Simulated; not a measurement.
# TbPd3B, PBE: a self-consistent calculation at fixed positions

Program: an electronic-structure code (development build), plane waves with its own PAW datasets. The cell is a known structure type with other elements put in, at an estimated volume. It was generated, and needn't be a real material.

## Input

Lengths are in Å, energies in eV and positions fractional. Keys for the starting density, mixing and convergence are left out.

```yaml
crystal:
  lattice:
    - [4.120957, 0.0, 0.0]
    - [0.0, 4.120957, 0.0]
    - [0.0, 0.0, 4.120957]
  atoms:
    - { symbol: Tb, position: [0.0, 0.0, 0.0] }
    - { symbol: Pd, position: [0.0, 0.5, 0.5] }
    - { symbol: Pd, position: [0.5, 0.0, 0.5] }
    - { symbol: Pd, position: [0.5, 0.5, 0.0] }
    - { symbol: B, position: [0.5, 0.5, 0.5] }
kpoints:
  mp_grid: { grid: [5, 5, 5], shift: [0.0, 0.0, 0.0] }
magnetization:
  spin_polarized: false
scf:
  occupations: { method: gaussian, width: 0.1518 }
  lower_state_search: "off"
hamiltonian:
  pseudopotentials: { kind: paw }
  xc: pbe
basis:
  ecutwfc: 420
```

## Result

- Free energy: -31014.8677 eV per cell, -6202.9735 eV per atom (its zero depends on the PAW datasets)
- Energy extrapolated to zero smearing: -31014.6262 eV per cell
- Valence electrons: 76
- k-points at the start of the run: 10
- Spin: not polarised

Electrons near each atom are the smooth valence density's integral over a sphere (radii in Å: Tb 1.40, Pd 1.40, B 1.15). The spheres may overlap, only waves up to 11 Å⁻¹ are summed, and the values aren't ionic charges.

| Atom | Electrons |
|---|---|
| Tb 1 | 17.07 |
| Pd 2 | 17.71 |
| Pd 3 | 17.71 |
| Pd 4 | 17.71 |
| B 5 | 3.52 |

Long-wave Fourier components of the smooth valence density, as its integral over the cell times exp(-iG·r), in electrons:

| h k l | d, Å | Re | Im |
|---|---|---|---|
| 0 0 1 | 4.121 | -1.87 | 0.00 |
| 0 1 0 | 4.121 | -1.87 | 0.00 |
| 1 0 0 | 4.121 | -1.87 | 0.00 |
| 0 1 1 | 2.914 | 1.32 | 0.00 |
| 0 1 -1 | 2.914 | 1.32 | 0.00 |
| 1 0 1 | 2.914 | 1.32 | 0.00 |
| 1 0 -1 | 2.914 | 1.32 | 0.00 |
| 1 1 0 | 2.914 | 1.32 | 0.00 |
| 1 -1 0 | 2.914 | 1.32 | 0.00 |
| 1 1 1 | 2.379 | 36.5 | 0.00 |
| 1 1 -1 | 2.379 | 36.5 | 0.00 |
| 1 -1 1 | 2.379 | 36.5 | 0.00 |
| 1 -1 -1 | 2.379 | 36.5 | 0.00 |
| 0 0 2 | 2.061 | 31.7 | 0.00 |

This state isn't known to be the ground state.
